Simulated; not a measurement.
# Fe2B2O6, r2SCAN: a self-consistent calculation at fixed positions

Program: an electronic-structure code (development build), plane waves with its own PAW datasets. The cell is a known structure type with other elements put in, at an estimated volume. It was generated, and needn't be a real material.

## Input

Lengths are in Å, energies in eV and positions fractional. Keys for the starting density, mixing and convergence are left out.

```yaml
crystal:
  lattice:
    - [4.52974153, 0.0, 0.0]
    - [-2.26487127, 3.9228776, 0.0]
    - [-2.26487127, 1.3076262, 4.44586089]
  atoms:
    - { symbol: Fe, position: [0.0, 0.0, 0.0] }
    - { symbol: Fe, position: [0.5, 0.5, 0.5] }
    - { symbol: B, position: [0.25, 0.75, 0.75] }
    - { symbol: B, position: [0.75, 0.25, 0.25] }
    - { symbol: O, position: [0.53, 0.75, 0.75] }
    - { symbol: O, position: [0.25, 0.03, 0.75] }
    - { symbol: O, position: [0.97, 0.47, 0.75] }
    - { symbol: O, position: [0.47, 0.25, 0.25] }
    - { symbol: O, position: [0.75, 0.97, 0.25] }
    - { symbol: O, position: [0.03, 0.53, 0.25] }
kpoints:
  mp_grid: { grid: [5, 5, 4], shift: [0.5, 0.5, 0.0] }
magnetization:
  spin_polarized: false
scf:
  occupations: { method: cold, width: 0.0395 }
  lower_state_search: "off"
hamiltonian:
  pseudopotentials: { kind: paw }
  xc: r2scan
basis:
  ecutwfc: 500
```

## Result

- Free energy: -12696.9313 eV per cell, -1269.6931 eV per atom (its zero depends on the PAW datasets)
- Energy extrapolated to zero smearing: -12696.9309 eV per cell
- Valence electrons: 74
- k-points at the start of the run: 33
- Spin: not polarised

Electrons near each atom are the smooth valence density's integral over a sphere (radii in Å: Fe 1.40, B 1.15, O 0.95). The spheres may overlap, only waves up to 11 Å⁻¹ are summed, and the values aren't ionic charges.

| Atom | Electrons |
|---|---|
| Fe 1 | 16.21 |
| Fe 2 | 16.21 |
| B 3 | 6.90 |
| B 4 | 6.90 |
| O 5 | 6.02 |
| O 6 | 6.02 |
| O 7 | 6.02 |
| O 8 | 6.02 |
| O 9 | 6.02 |
| O 10 | 6.02 |

Long-wave Fourier components of the smooth valence density, as its integral over the cell times exp(-iG·r), in electrons:

| h k l | d, Å | Re | Im |
|---|---|---|---|
| 0 1 1 | 3.381 | 15.1 | 0.00 |
| 1 0 -1 | 3.381 | 15.1 | 0.00 |
| 1 -1 0 | 3.381 | 15.1 | 0.00 |
| 0 1 -1 | 2.541 | 27.2 | 0.00 |
| 1 0 1 | 2.541 | 27.2 | 0.00 |
| 1 -1 -2 | 2.541 | 27.2 | 0.00 |
| 1 1 0 | 2.265 | 10.8 | 0.00 |
| 1 -2 -1 | 2.265 | 10.8 | 0.00 |
| 2 -1 -1 | 2.265 | 10.8 | 0.00 |
| 0 0 2 | 2.223 | -4.00 | 0.00 |
| 1 1 1 | 2.018 | 14.5 | 0.00 |
| 1 1 -1 | 2.018 | -14.5 | 0.00 |
| 1 -2 0 | 2.018 | 14.5 | 0.00 |
| 1 -2 -2 | 2.018 | -14.5 | 0.00 |

This state isn't known to be the ground state.
